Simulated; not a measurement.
# HCuAu2, LDA: a self-consistent calculation at fixed positions

Program: an electronic-structure code (development build), plane waves with its own PAW datasets. The cell is a crystal's, with a point defect. It was generated, and needn't be a real material.

## Input

Lengths are in Å, energies in eV and positions fractional. Keys for the starting density, mixing and convergence are left out.

```yaml
crystal:
  lattice:
    - [4.046505, -0.015168, -0.011811]
    - [-0.015168, 3.918404, 0.035216]
    - [-0.010949, 0.032647, 3.554045]
  atoms:
    - { symbol: H, position: [0.990156, 0.483729, 0.513873] }
    - { symbol: Cu, position: [0.503725, 0.019743, 0.48704] }
    - { symbol: Au, position: [0.497324, 0.484866, 0.003157] }
    - { symbol: Au, position: [0.991674, 0.997038, 0.008688] }
kpoints:
  mp_grid: { grid: [5, 5, 5], shift: [0.5, 0.5, 0.0] }
magnetization:
  spin_polarized: false
scf:
  occupations: { method: fermi_dirac }
  lower_state_search: "off"
hamiltonian:
  pseudopotentials: { kind: paw }
  xc: lda
basis:
  ecutwfc: 420
```

## Result

- Free energy: -32299.4092 eV per cell, -8074.8523 eV per atom (its zero depends on the PAW datasets)
- Energy extrapolated to zero smearing: -32299.3940 eV per cell
- Valence electrons: 58
- k-points at the start of the run: 63
- Spin: not polarised

Electrons near each atom are the smooth valence density's integral over a sphere (radii in Å: H 0.66, Cu 1.40, Au 1.40). The spheres may overlap, only waves up to 11 Å⁻¹ are summed, and the values aren't ionic charges.

| Atom | Electrons |
|---|---|
| H 1 | 0.42 |
| Cu 2 | 18.61 |
| Au 3 | 17.88 |
| Au 4 | 17.82 |

Long-wave Fourier components of the smooth valence density, as its integral over the cell times exp(-iG·r), in electrons:

| h k l | d, Å | Re | Im |
|---|---|---|---|
| 1 0 0 | 4.046 | -15.5 | 0.94 |
| 0 1 0 | 3.918 | 15.3 | -3.15 |
| 0 0 1 | 3.554 | 10.4 | -2.21 |
| 1 -1 0 | 2.825 | 7.44 | -1.90 |
| 1 1 0 | 2.804 | 7.36 | 4.01 |
| 1 0 -1 | 2.678 | 13.1 | -0.79 |
| 1 0 1 | 2.662 | 13.2 | 0.83 |
| 0 1 1 | 2.656 | -13.2 | -0.57 |
| 0 1 -1 | 2.609 | -12.7 | 2.44 |
| 1 -1 -1 | 2.230 | 29.3 | 0.50 |
| 1 1 1 | 2.211 | 29.0 | 0.11 |
| 1 -1 1 | 2.193 | 28.6 | 1.20 |
| 1 1 -1 | 2.192 | 28.3 | -0.59 |
| 2 0 0 | 2.023 | 26.1 | 0.50 |

This state isn't known to be the ground state.
